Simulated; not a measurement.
# URh3, r2SCAN +U: a self-consistent calculation at fixed positions

Program: an electronic-structure code (development build), plane waves with its own PAW datasets. The cell matches entry 2310891 of the Crystallography Open Database, at 1.006 times its volume per atom.

## Input

Lengths are in Å, energies in eV and positions fractional. Keys for the starting density, mixing and convergence are left out.

```yaml
crystal:
  lattice:
    - [3.99859542, 0.0, 0.0]
    - [0.0, 3.99859542, 0.0]
    - [0.0, 0.0, 3.99859542]
  atoms:
    - { symbol: U, position: [0.0, 0.0, 0.0] }
    - { symbol: Rh, position: [0.0, 0.5, 0.5] }
    - { symbol: Rh, position: [0.5, 0.0, 0.5] }
    - { symbol: Rh, position: [0.5, 0.5, 0.0] }
kpoints:
  mp_grid: { grid: [5, 5, 5], shift: [0.5, 0.5, 0.5] }
magnetization:
  spin_polarized: true
scf:
  occupations: { method: fermi_dirac }
hamiltonian:
  pseudopotentials: { kind: paw }
  xc: r2scan
  hubbard:
    projectors: all-electron-ortho-atomic
    sites: [{ species: U, l: f, u: 5.12, j: 0.83 }]
basis:
  ecutwfc: 500
```

## Result

- Free energy: -33345.6887 eV per cell, -8336.4222 eV per atom (its zero depends on the PAW datasets)
- Energy extrapolated to zero smearing: -33345.6372 eV per cell
- Valence electrons: 65
- k-points at the start of the run: 63 (the crystal's symmetry wasn't imposed)
- Spin: collinear
- Total spin moment of the cell: about 1.9 μB

Electrons near each atom are the smooth valence density's integral over a sphere (radii in Å: U 1.40, Rh 1.40). The spheres may overlap, only waves up to 11 Å⁻¹ are summed, and the values aren't ionic charges. The spin moments are the program's own, from other spheres that don't overlap.

| Atom | Electrons | Spin moment, μB |
|---|---|---|
| U 1 | 11.15 | 1.88 |
| Rh 2 | 16.49 | -0.05 |
| Rh 3 | 16.50 | -0.06 |
| Rh 4 | 16.49 | -0.05 |

Eigenvalues of the Hubbard occupation matrices (spin up; spin down):

- U 1 5f: 0.03 0.05 0.08 0.08 0.08 0.99 0.99; 0.02 0.02 0.03 0.05 0.06 0.07 0.07

Long-wave Fourier components of the smooth valence density, as the integral over the cell of the density times exp(-iG·r), in electrons:

| h k l | d, Å | Re | Im |
|---|---|---|---|
| 0 0 1 | 3.999 | -4.99 | 0.00 |
| 0 1 0 | 3.999 | -5.01 | 0.00 |
| 1 0 0 | 3.999 | -4.99 | 0.00 |
| 0 1 1 | 2.827 | -5.31 | 0.00 |
| 0 1 -1 | 2.827 | -5.31 | 0.00 |
| 1 0 1 | 2.827 | -5.30 | 0.00 |
| 1 0 -1 | 2.827 | -5.30 | 0.00 |
| 1 1 0 | 2.827 | -5.31 | 0.00 |
| 1 -1 0 | 2.827 | -5.31 | 0.00 |
| 1 1 1 | 2.309 | 27.5 | 0.00 |
| 1 1 -1 | 2.309 | 27.5 | 0.00 |
| 1 -1 1 | 2.309 | 27.5 | 0.00 |
| 1 -1 -1 | 2.309 | 27.5 | 0.00 |
| 0 0 2 | 1.999 | 22.0 | 0.00 |

This state isn't known to be the ground state. An open f shell has many self-consistent states, and a run often ends in a higher one.
